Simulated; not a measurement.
# COClH3, r2SCAN: a self-consistent calculation at fixed positions

Program: an electronic-structure code (development build), plane waves with its own PAW datasets. The system is an isolated atom, molecule or cluster in a periodic box.

## Input

Lengths are in Å, energies in eV and positions fractional. Keys for the starting density, mixing and convergence are left out.

```yaml
crystal:
  lattice:
    - [11.821998, 0.0, 0.0]
    - [0.0, 13.449099, 0.0]
    - [0.0, 0.0, 11.835516]
  atoms:
    - { symbol: C, position: [0.512788461, 0.509601333, 0.501167257] }
    - { symbol: O, position: [0.545684343, 0.439726227, 0.573283346] }
    - { symbol: Cl, position: [0.512160584, 0.624479547, 0.562347246] }
    - { symbol: H, position: [0.427204591, 0.493244199, 0.465110456] }
    - { symbol: H, position: [0.572795409, 0.50696248, 0.426716654] }
    - { symbol: H, position: [0.508259883, 0.375520453, 0.557124307] }
kpoints:
  mp_grid: { grid: [1, 1, 1], shift: [0.0, 0.0, 0.0] }
magnetization:
  spin_polarized: false
scf:
  occupations: { method: fermi_dirac }
  lower_state_search: "off"
hamiltonian:
  pseudopotentials: { kind: paw }
  xc: r2scan
basis:
  ecutwfc: 500
```

## Result

- Free energy: -1951.3916 eV per cell, -325.2319 eV per atom (its zero depends on the PAW datasets)
- Energy extrapolated to zero smearing: -1951.3916 eV per cell
- Valence electrons: 20
- k-points at the start of the run: 1
- Spin: not polarised

Electrons near each atom are the smooth valence density's integral over a sphere (radii in Å: C 1.06, O 0.95, Cl 1.28, H 0.66). The spheres may overlap, only waves up to 11 Å⁻¹ are summed, and the values aren't ionic charges.

| Atom | Electrons |
|---|---|
| C 1 | 4.94 |
| O 2 | 6.08 |
| Cl 3 | 6.45 |
| H 4 | 0.87 |
| H 5 | 0.85 |
| H 6 | 0.99 |

Long-wave Fourier components of the smooth valence density, as its integral over the cell times exp(-iG·r), in electrons:

| h k l | d, Å | Re | Im |
|---|---|---|---|
| 0 1 0 | 13.449 | -16.8 | 2.29 |
| 0 0 1 | 11.835 | -18.0 | 5.02 |
| 1 0 0 | 11.822 | -18.8 | 2.63 |
| 0 1 1 | 8.885 | 14.6 | -5.96 |
| 0 1 -1 | 8.885 | 15.7 | 1.87 |
| 1 1 0 | 8.879 | 16.1 | -4.48 |
| 1 -1 0 | 8.879 | 15.5 | -0.08 |
| 1 0 1 | 8.364 | 16.0 | -7.06 |
| 1 0 -1 | 8.364 | 17.8 | 2.47 |
| 1 1 1 | 7.103 | -13.2 | 7.85 |
| 1 1 -1 | 7.103 | -15.8 | 0.05 |
| 1 -1 1 | 7.103 | -13.8 | 3.57 |
| 1 -1 -1 | 7.103 | -14.2 | -3.51 |
| 0 2 0 | 6.724 | 9.53 | -1.87 |

This state isn't known to be the ground state.
